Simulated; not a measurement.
# O3PtCe, r2SCAN: a self-consistent calculation at fixed positions

Program: an electronic-structure code (development build), plane waves with its own PAW datasets. The cell is a known structure type with other elements put in, at an estimated volume. It was generated, and needn't be a real material.

## Input

Lengths are in Å, energies in eV and positions fractional. Keys for the starting density, mixing and convergence are left out.

```yaml
crystal:
  lattice:
    - [3.945355, 0.0, 0.0]
    - [0.0, 3.945355, 0.0]
    - [0.0, 0.0, 3.945355]
  atoms:
    - { symbol: O, position: [0.5, 0.5, 0.0] }
    - { symbol: O, position: [0.0, 0.5, 0.5] }
    - { symbol: O, position: [0.5, 0.0, 0.5] }
    - { symbol: Pt, position: [0.5, 0.5, 0.5] }
    - { symbol: Ce, position: [0.0, 0.0, 0.0] }
kpoints:
  mp_grid: { grid: [5, 5, 5], shift: [0.0, 0.0, 0.0] }
magnetization:
  spin_polarized: false
scf:
  occupations: { method: fermi_dirac }
hamiltonian:
  pseudopotentials: { kind: paw }
  xc: r2scan
basis:
  ecutwfc: 500
```

## Result

- Free energy: -20832.5968 eV per cell, -4166.5194 eV per atom (its zero depends on the PAW datasets)
- Energy extrapolated to zero smearing: -20832.4574 eV per cell
- Valence electrons: 48
- k-points at the start of the run: 63 (the crystal's symmetry wasn't imposed)
- Spin: not polarised

Electrons near each atom are the smooth valence density's integral over a sphere (radii in Å: O 0.95, Pt 1.40, Ce 1.40). The spheres may overlap, only waves up to 11 Å⁻¹ are summed, and the values aren't ionic charges.

| Atom | Electrons |
|---|---|
| O 1 | 5.79 |
| O 2 | 5.79 |
| O 3 | 5.79 |
| Pt 4 | 17.94 |
| Ce 5 | 9.15 |

Long-wave Fourier components of the smooth valence density, as its integral over the cell times exp(-iG·r), in electrons:

| h k l | d, Å | Re | Im |
|---|---|---|---|
| 0 0 1 | 3.945 | -11.7 | 0.00 |
| 0 1 0 | 3.945 | -11.7 | 0.00 |
| 1 0 0 | 3.945 | -11.7 | 0.00 |
| 0 1 1 | 2.790 | 9.77 | 0.00 |
| 0 1 -1 | 2.790 | 9.77 | 0.00 |
| 1 0 1 | 2.790 | 9.77 | 0.00 |
| 1 0 -1 | 2.790 | 9.77 | 0.00 |
| 1 1 0 | 2.790 | 9.77 | 0.00 |
| 1 -1 0 | 2.790 | 9.77 | 0.00 |
| 1 1 1 | 2.278 | 5.27 | 0.00 |
| 1 1 -1 | 2.278 | 5.27 | 0.00 |
| 1 -1 1 | 2.278 | 5.27 | 0.00 |
| 1 -1 -1 | 2.278 | 5.27 | 0.00 |
| 0 0 2 | 1.973 | 16.6 | 0.00 |

This state isn't known to be the ground state.
